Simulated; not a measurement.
# C4H8Cl4F4, LDA: a self-consistent calculation at fixed positions

Program: an electronic-structure code (development build), plane waves with its own PAW datasets. The cell is a slab in vacuum. It was generated, and needn't be a real material.

## Input

Lengths are in Å, energies in eV and positions fractional. Keys for the starting density, mixing and convergence are left out.

```yaml
crystal:
  lattice:
    - [5.032632, 0.0, 0.0]
    - [-2.216153, 6.733875, 0.0]
    - [0.0, 0.0, 23.8323278]
  atoms:
    - { symbol: C, position: [0.34493, 0.185184, 0.42661799] }
    - { symbol: C, position: [0.267214, 0.173937, 0.60956843] }
    - { symbol: C, position: [0.66479, 0.80406, 0.33769119] }
    - { symbol: C, position: [0.604045, 0.80592, 0.52452464] }
    - { symbol: H, position: [0.275418, 0.168239, 0.39000616] }
    - { symbol: H, position: [0.233221, 0.119947, 0.5652966] }
    - { symbol: H, position: [0.695077, 0.828872, 0.47565116] }
    - { symbol: H, position: [0.611795, 0.819428, 0.66230882] }
    - { symbol: H, position: [0.547184, 0.258953, 0.43850858] }
    - { symbol: H, position: [0.520386, 0.247477, 0.61424925] }
    - { symbol: H, position: [0.467279, 0.744131, 0.34534515] }
    - { symbol: H, position: [0.39677, 0.712944, 0.52925846] }
    - { symbol: Cl, position: [0.120252, 0.360742, 0.4548438] }
    - { symbol: Cl, position: [0.112504, 0.345942, 0.6343145] }
    - { symbol: Cl, position: [0.781211, 0.608417, 0.3589669] }
    - { symbol: Cl, position: [0.794391, 0.63968, 0.54900096] }
    - { symbol: F, position: [0.21855, 0.992994, 0.46424771] }
    - { symbol: F, position: [0.190578, 0.997076, 0.64807312] }
    - { symbol: F, position: [0.694605, 0.978744, 0.37034552] }
    - { symbol: F, position: [0.666087, 0.957395, 0.55503315] }
kpoints:
  mp_grid: { grid: [4, 3, 1], shift: [0.5, 0.5, 0.0] }
magnetization:
  spin_polarized: false
scf:
  occupations: { method: fermi_dirac }
hamiltonian:
  pseudopotentials: { kind: paw }
  xc: lda
basis:
  ecutwfc: 420
```

## Result

- Free energy: -8437.6434 eV per cell, -421.8822 eV per atom (its zero depends on the PAW datasets)
- Energy extrapolated to zero smearing: -8437.5106 eV per cell
- Valence electrons: 80
- k-points at the start of the run: 6
- Spin: not polarised

Electrons near each atom are the smooth valence density's integral over a sphere (radii in Å: C 1.06, H 0.66, Cl 1.28, F 0.96). The spheres may overlap, only waves up to 11 Å⁻¹ are summed, and the values aren't ionic charges.

| Atom | Electrons |
|---|---|
| C 1 | 4.22 |
| C 2 | 4.27 |
| C 3 | 4.36 |
| C 4 | 5.10 |
| H 5 | 1.08 |
| H 6 | 0.82 |
| H 7 | 0.70 |
| H 8 | 0.38 |
| H 9 | 0.93 |
| H 10 | 0.72 |
| H 11 | 1.05 |
| H 12 | 0.92 |
| Cl 13 | 6.09 |
| Cl 14 | 6.32 |
| Cl 15 | 6.31 |
| Cl 16 | 6.27 |
| F 17 | 6.61 |
| F 18 | 6.67 |
| F 19 | 6.72 |
| F 20 | 6.93 |

Long-wave Fourier components of the smooth valence density, as its integral over the cell times exp(-iG·r), in electrons:

| h k l | d, Å | Re | Im |
|---|---|---|---|
| 0 0 1 | 23.832 | -63.4 | -0.55 |
| 0 0 2 | 11.916 | 25.7 | -0.07 |
| 0 0 3 | 7.944 | 7.43 | 1.48 |
| 0 1 0 | 6.734 | 17.4 | 2.45 |
| 0 1 1 | 6.480 | -7.00 | 0.71 |
| 0 1 -1 | 6.480 | -20.7 | -3.45 |
| 0 0 4 | 5.958 | -17.9 | -2.20 |
| 0 1 2 | 5.862 | 0.24 | -2.11 |
| 0 1 -2 | 5.862 | 11.2 | 1.99 |
| 0 1 3 | 5.137 | -3.13 | -1.36 |
| 0 1 -3 | 5.137 | 6.38 | -1.22 |
| 1 0 0 | 4.780 | -1.39 | 0.71 |
| 0 0 5 | 4.766 | 7.60 | 1.50 |
| 1 0 1 | 4.687 | 13.6 | 5.19 |

This state isn't known to be the ground state.
